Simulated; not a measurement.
# Hf2Si2Se2, PBEsol: a self-consistent calculation at fixed positions

Program: an electronic-structure code (development build), plane waves with its own PAW datasets. The cell matches entry 1538433 of the Crystallography Open Database, at 0.996 times its volume per atom.

## Input

Lengths are in Å, energies in eV and positions fractional. Keys for the starting density, mixing and convergence are left out.

```yaml
crystal:
  lattice:
    - [3.625216, 0.0, 0.0]
    - [0.0, 3.625216, 0.0]
    - [0.0, 0.0, 8.309034]
  atoms:
    - { symbol: Hf, position: [0.0, 0.5, 0.259] }
    - { symbol: Hf, position: [0.5, 0.0, 0.741] }
    - { symbol: Si, position: [0.0, 0.0, 0.0] }
    - { symbol: Si, position: [0.5, 0.5, 0.0] }
    - { symbol: Se, position: [0.0, 0.5, 0.615] }
    - { symbol: Se, position: [0.5, 0.0, 0.385] }
kpoints:
  mp_grid: { grid: [5, 5, 2], shift: [0.0, 0.0, 0.0] }
magnetization:
  spin_polarized: false
scf:
  occupations: { method: fermi_dirac }
  lower_state_search: "off"
hamiltonian:
  pseudopotentials: { kind: paw }
  xc: pbesol
basis:
  ecutwfc: 420
```

## Result

- Free energy: -43293.8284 eV per cell, -7215.6381 eV per atom (its zero depends on the PAW datasets)
- Energy extrapolated to zero smearing: -43293.7981 eV per cell
- Valence electrons: 92
- k-points at the start of the run: 12
- Spin: not polarised

Electrons near each atom are the smooth valence density's integral over a sphere (radii in Å: Hf 1.40, Si 1.40, Se 1.40). The spheres may overlap, only waves up to 11 Å⁻¹ are summed, and the values aren't ionic charges.

| Atom | Electrons |
|---|---|
| Hf 1 | 24.00 |
| Hf 2 | 24.00 |
| Si 3 | 3.53 |
| Si 4 | 3.53 |
| Se 5 | 15.21 |
| Se 6 | 15.21 |

Long-wave Fourier components of the smooth valence density, as its integral over the cell times exp(-iG·r), in electrons:

| h k l | d, Å | Re | Im |
|---|---|---|---|
| 0 0 1 | 8.309 | -18.5 | 0.00 |
| 0 0 2 | 4.154 | -33.6 | 0.00 |
| 0 1 1 | 3.323 | 0.00 | 21.6 |
| 0 1 -1 | 3.323 | 0.00 | -21.6 |
| 1 0 1 | 3.323 | 0.00 | -21.6 |
| 1 0 -1 | 3.323 | 0.00 | 21.6 |
| 0 0 3 | 2.770 | 18.5 | 0.00 |
| 0 1 2 | 2.732 | 0.00 | 16.7 |
| 0 1 -2 | 2.732 | 0.00 | -16.7 |
| 1 0 2 | 2.732 | 0.00 | -16.7 |
| 1 0 -2 | 2.732 | 0.00 | 16.7 |
| 1 1 0 | 2.563 | -49.2 | 0.00 |
| 1 -1 0 | 2.563 | -49.2 | 0.00 |
| 1 1 1 | 2.450 | 16.7 | 0.00 |

This state isn't known to be the ground state.
